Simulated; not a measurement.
# Zr2O8Mg2, r2SCAN: a self-consistent calculation at fixed positions

Program: an electronic-structure code (development build), plane waves with its own PAW datasets. The cell is a known structure type with other elements put in, at an estimated volume. It was generated, and needn't be a real material.

## Input

Lengths are in Å, energies in eV and positions fractional. Keys for the starting density, mixing and convergence are left out.

```yaml
crystal:
  lattice:
    - [-3.1128, 3.148607, 3.305679]
    - [3.1128, -3.148607, 3.305679]
    - [3.1128, 3.148607, -3.305679]
  atoms:
    - { symbol: Zr, position: [0.2722, 0.25, 0.0222] }
    - { symbol: Zr, position: [0.7278, 0.75, 0.9778] }
    - { symbol: O, position: [0.272, 0.545, 0.317] }
    - { symbol: O, position: [0.728, 0.455, 0.683] }
    - { symbol: O, position: [0.728, 0.045, 0.273] }
    - { symbol: O, position: [0.272, 0.955, 0.727] }
    - { symbol: O, position: [0.188, 0.988, 0.2] }
    - { symbol: O, position: [0.288, 0.488, 0.8] }
    - { symbol: O, position: [0.812, 0.012, 0.8] }
    - { symbol: O, position: [0.712, 0.512, 0.2] }
    - { symbol: Mg, position: [0.5, 0.0, 0.5] }
    - { symbol: Mg, position: [0.0, 0.5, 0.5] }
kpoints:
  mp_grid: { grid: [4, 4, 4], shift: [0.0, 0.0, 0.0] }
magnetization:
  spin_polarized: false
scf:
  occupations: { method: methfessel_paxton, width: 0.2244 }
  lower_state_search: "off"
hamiltonian:
  pseudopotentials: { kind: paw }
  xc: r2scan
basis:
  ecutwfc: 500
```

## Result

- Free energy: -16795.6690 eV per cell, -1399.6391 eV per atom (its zero depends on the PAW datasets)
- Energy extrapolated to zero smearing: -16795.6585 eV per cell
- Valence electrons: 92
- k-points at the start of the run: 18
- Spin: not polarised

Electrons near each atom are the smooth valence density's integral over a sphere (radii in Å: Zr 1.40, O 0.95, Mg 1.40). The spheres may overlap, only waves up to 11 Å⁻¹ are summed, and the values aren't ionic charges.

| Atom | Electrons |
|---|---|
| Zr 1 | 11.17 |
| Zr 2 | 11.17 |
| O 3 | 5.73 |
| O 4 | 5.73 |
| O 5 | 5.73 |
| O 6 | 5.73 |
| O 7 | 5.74 |
| O 8 | 5.74 |
| O 9 | 5.74 |
| O 10 | 5.74 |
| Mg 11 | 10.07 |
| Mg 12 | 10.07 |

Long-wave Fourier components of the smooth valence density, as its integral over the cell times exp(-iG·r), in electrons:

| h k l | d, Å | Re | Im |
|---|---|---|---|
| 0 1 -1 | 4.560 | 3.69 | 0.00 |
| 1 0 0 | 4.560 | -3.69 | 0.00 |
| 0 0 1 | 4.427 | 0.60 | 0.00 |
| 1 -1 0 | 4.427 | 0.60 | 0.00 |
| 1 1 -1 | 3.306 | 1.80 | 0.00 |
| 1 -1 1 | 3.149 | 29.1 | 0.00 |
| 1 -1 -1 | 3.113 | 29.5 | 0.00 |
| 1 1 0 | 2.649 | -13.9 | 0.00 |
| 1 1 -2 | 2.649 | -13.9 | 0.00 |
| 0 2 -1 | 2.649 | -13.9 | 0.00 |
| 2 0 -1 | 2.649 | -13.9 | 0.00 |
| 0 1 -2 | 2.586 | 0.82 | 0.00 |
| 1 0 1 | 2.586 | -0.82 | 0.00 |
| 1 -2 1 | 2.586 | 0.82 | 0.00 |

This state isn't known to be the ground state.
